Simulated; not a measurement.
# PbBa3O, PBE: a self-consistent calculation at fixed positions

Program: an electronic-structure code (development build), plane waves with its own PAW datasets. The cell is strained, with displaced atoms. It was generated, and needn't be a real material.

## Input

Lengths are in Å, energies in eV and positions fractional. Keys for the starting density, mixing and convergence are left out.

```yaml
crystal:
  lattice:
    - [5.640821, -0.065327, -0.002329]
    - [-0.065327, 5.468731, 0.063414]
    - [-0.002329, 0.063414, 5.301576]
  atoms:
    - { symbol: Pb, position: [0.997983, 0.003523, 0.990416] }
    - { symbol: Ba, position: [0.002747, 0.505897, 0.504979] }
    - { symbol: Ba, position: [0.501097, 0.000501, 0.500671] }
    - { symbol: Ba, position: [0.497965, 0.507865, 0.009041] }
    - { symbol: O, position: [0.496692, 0.500997, 0.500163] }
kpoints:
  mp_grid: { grid: [3, 4, 4], shift: [0.0, 0.0, 0.0] }
magnetization:
  spin_polarized: false
scf:
  occupations: { method: fermi_dirac, width: 0.028 }
  lower_state_search: "off"
hamiltonian:
  pseudopotentials: { kind: paw }
  xc: pbe
basis:
  ecutwfc: 420
```

## Result

- Free energy: -30326.8302 eV per cell, -6065.3660 eV per atom (its zero depends on the PAW datasets)
- Energy extrapolated to zero smearing: -30326.8295 eV per cell
- Valence electrons: 50
- k-points at the start of the run: 26
- Spin: not polarised

Electrons near each atom are the smooth valence density's integral over a sphere (radii in Å: Pb 1.40, Ba 1.40, O 0.95). The spheres may overlap, only waves up to 11 Å⁻¹ are summed, and the values aren't ionic charges.

| Atom | Electrons |
|---|---|
| Pb 1 | 12.08 |
| Ba 2 | 7.39 |
| Ba 3 | 7.40 |
| Ba 4 | 7.42 |
| O 5 | 5.60 |

Long-wave Fourier components of the smooth valence density, as its integral over the cell times exp(-iG·r), in electrons:

| h k l | d, Å | Re | Im |
|---|---|---|---|
| 1 0 0 | 5.640 | -0.98 | -0.14 |
| 0 1 0 | 5.466 | -0.96 | 0.35 |
| 0 0 1 | 5.301 | -0.97 | 0.55 |
| 1 -1 0 | 3.972 | 9.79 | 0.71 |
| 1 1 0 | 3.880 | 9.71 | 0.13 |
| 1 0 -1 | 3.863 | 9.68 | -0.76 |
| 1 0 1 | 3.861 | 9.66 | 1.20 |
| 0 1 1 | 3.851 | 9.66 | 0.55 |
| 0 1 -1 | 3.761 | 9.52 | -0.86 |
| 1 -1 -1 | 3.205 | 14.6 | 0.31 |
| 1 1 1 | 3.155 | 14.2 | -0.38 |
| 1 -1 1 | 3.152 | 14.2 | 0.57 |
| 1 1 -1 | 3.107 | 13.9 | -0.64 |
| 2 0 0 | 2.820 | 20.5 | 0.29 |

This state isn't known to be the ground state.
